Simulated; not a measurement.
# F5BaPb, r2SCAN: a self-consistent calculation at fixed positions

Program: an electronic-structure code (development build), plane waves with its own PAW datasets. The cell is a crystal's, with a point defect. It was generated, and needn't be a real material.

## Input

Lengths are in Å, energies in eV and positions fractional. Keys for the starting density, mixing and convergence are left out.

```yaml
crystal:
  lattice:
    - [5.032989, -0.001163, 0.072812]
    - [-0.599696, 5.04552, -0.057634]
    - [-0.526752, -0.729393, 4.94724]
  atoms:
    - { symbol: F, position: [0.271868, 0.275485, 0.862855] }
    - { symbol: F, position: [0.862807, 0.268503, 0.285504] }
    - { symbol: F, position: [0.735666, 0.737645, 0.140289] }
    - { symbol: F, position: [0.727585, 0.136823, 0.735727] }
    - { symbol: F, position: [0.143175, 0.727953, 0.733263] }
    - { symbol: Ba, position: [0.504997, 0.504238, 0.50463] }
    - { symbol: Pb, position: [0.98865, 0.006772, 0.013048] }
kpoints:
  mp_grid: { grid: [4, 4, 4], shift: [0.5, 0.0, 0.5] }
magnetization:
  spin_polarized: false
scf:
  occupations: { method: fermi_dirac, width: 0.0531 }
  lower_state_search: "off"
hamiltonian:
  pseudopotentials: { kind: paw }
  xc: r2scan
basis:
  ecutwfc: 500
```

## Result

- Free energy: -21938.3106 eV per cell, -3134.0444 eV per atom (its zero depends on the PAW datasets)
- Energy extrapolated to zero smearing: -21938.2848 eV per cell
- Valence electrons: 59
- k-points at the start of the run: 32
- Spin: not polarised

Electrons near each atom are the smooth valence density's integral over a sphere (radii in Å: F 0.96, Ba 1.40, Pb 1.40). The spheres may overlap, only waves up to 11 Å⁻¹ are summed, and the values aren't ionic charges.

| Atom | Electrons |
|---|---|
| F 1 | 6.73 |
| F 2 | 6.79 |
| F 3 | 6.77 |
| F 4 | 6.75 |
| F 5 | 6.73 |
| Ba 6 | 7.33 |
| Pb 7 | 12.40 |

Long-wave Fourier components of the smooth valence density, as its integral over the cell times exp(-iG·r), in electrons:

| h k l | d, Å | Re | Im |
|---|---|---|---|
| 0 1 0 | 4.984 | 5.26 | -5.24 |
| 1 0 0 | 4.968 | 10.1 | 7.22 |
| 0 0 1 | 4.947 | 9.90 | 5.93 |
| 0 1 -1 | 3.820 | 10.9 | -2.02 |
| 1 -1 0 | 3.780 | 10.5 | 4.75 |
| 1 0 -1 | 3.714 | -1.16 | 1.32 |
| 1 0 1 | 3.328 | 22.2 | -2.67 |
| 1 1 0 | 3.305 | 12.7 | 4.99 |
| 0 1 1 | 3.267 | 12.8 | 3.01 |
| 1 -1 1 | 3.055 | 15.9 | -5.41 |
| 1 1 -1 | 3.003 | 9.52 | -2.45 |
| 1 -1 -1 | 2.954 | 10.1 | 5.73 |
| 1 1 1 | 2.549 | -16.5 | 3.89 |
| 0 2 0 | 2.492 | -11.3 | -4.89 |

This state isn't known to be the ground state.
